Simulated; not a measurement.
# Na4N2Sb2, PBE with spin-orbit coupling: a self-consistent calculation at fixed positions

Program: an electronic-structure code (development build), plane waves with its own PAW datasets. The cell is a known structure type with other elements put in, then strained and with its atoms displaced. It was generated, and needn't be a real material.

## Input

Lengths are in Å, energies in eV and positions fractional. Keys for the starting density, mixing and convergence are left out.

```yaml
crystal:
  lattice:
    - [4.471029, 3.712711, 0.006607]
    - [4.501378, -3.748394, 0.001431]
    - [-0.004993, -0.003781, -5.537047]
  atoms:
    - { symbol: Na, position: [0.647092, 0.993264, 0.758922] }
    - { symbol: Na, position: [0.311436, 0.023224, 0.256477] }
    - { symbol: Na, position: [0.979762, 0.641703, 0.253525] }
    - { symbol: Na, position: [0.028356, 0.319269, 0.763198] }
    - { symbol: "N", position: [0.513306, 0.478907, 0.996282] }
    - { symbol: "N", position: [0.489944, 0.511155, 0.506009] }
    - { symbol: Sb, position: [0.212725, 0.75696, 0.77492] }
    - { symbol: Sb, position: [0.772342, 0.233532, 0.259398] }
kpoints:
  mp_grid: { grid: [3, 3, 3], shift: [0.0, 0.5, 0.0] }
magnetization:
  noncollinear: true
  spin_orbit: true
scf:
  occupations: { method: fermi_dirac }
hamiltonian:
  pseudopotentials: { kind: paw_fr }
  xc: pbe
basis:
  ecutwfc: 420
```

## Result

- Free energy: -19682.7084 eV per cell, -2460.3385 eV per atom (its zero depends on the PAW datasets)
- Energy extrapolated to zero smearing: -19682.6035 eV per cell
- Valence electrons: 76
- k-points at the start of the run: 14
- Spin: spinor wavefunctions, with every site's spin moment under 0.01 μB

Electrons near each atom are the smooth valence density's integral over a sphere (radii in Å: Na 1.40, N 1.02, Sb 1.40). The spheres may overlap, only waves up to 11 Å⁻¹ are summed, and the values aren't ionic charges.

| Atom | Electrons |
|---|---|
| Na 1 | 8.24 |
| Na 2 | 8.25 |
| Na 3 | 8.28 |
| Na 4 | 8.28 |
| N 5 | 4.34 |
| N 6 | 4.31 |
| Sb 7 | 13.03 |
| Sb 8 | 13.05 |

Long-wave Fourier components of the smooth valence density, as its integral over the cell times exp(-iG·r), in electrons:

| h k l | d, Å | Re | Im |
|---|---|---|---|
| 0 1 0 | 5.760 | 0.25 | -2.08 |
| 1 0 0 | 5.714 | 3.59 | -1.11 |
| 0 0 1 | 5.537 | 1.83 | 0.13 |
| 1 1 0 | 4.486 | 12.8 | 0.28 |
| 0 1 -1 | 3.992 | 10.5 | 0.19 |
| 0 1 1 | 3.991 | -10.5 | 1.59 |
| 1 0 -1 | 3.981 | -10.0 | -0.21 |
| 1 0 1 | 3.972 | 11.3 | -2.23 |
| 1 -1 0 | 3.731 | -23.7 | -0.90 |
| 1 1 -1 | 3.489 | 3.71 | 0.40 |
| 1 1 1 | 3.483 | -2.50 | 0.58 |
| 1 -1 -1 | 3.096 | 18.2 | -0.49 |
| 1 -1 1 | 3.092 | -20.4 | -0.52 |
| 0 2 0 | 2.880 | -3.40 | -3.36 |

A later search on this cell and these settings reached a state 6.4 meV per atom lower, so the state above isn't the ground state.
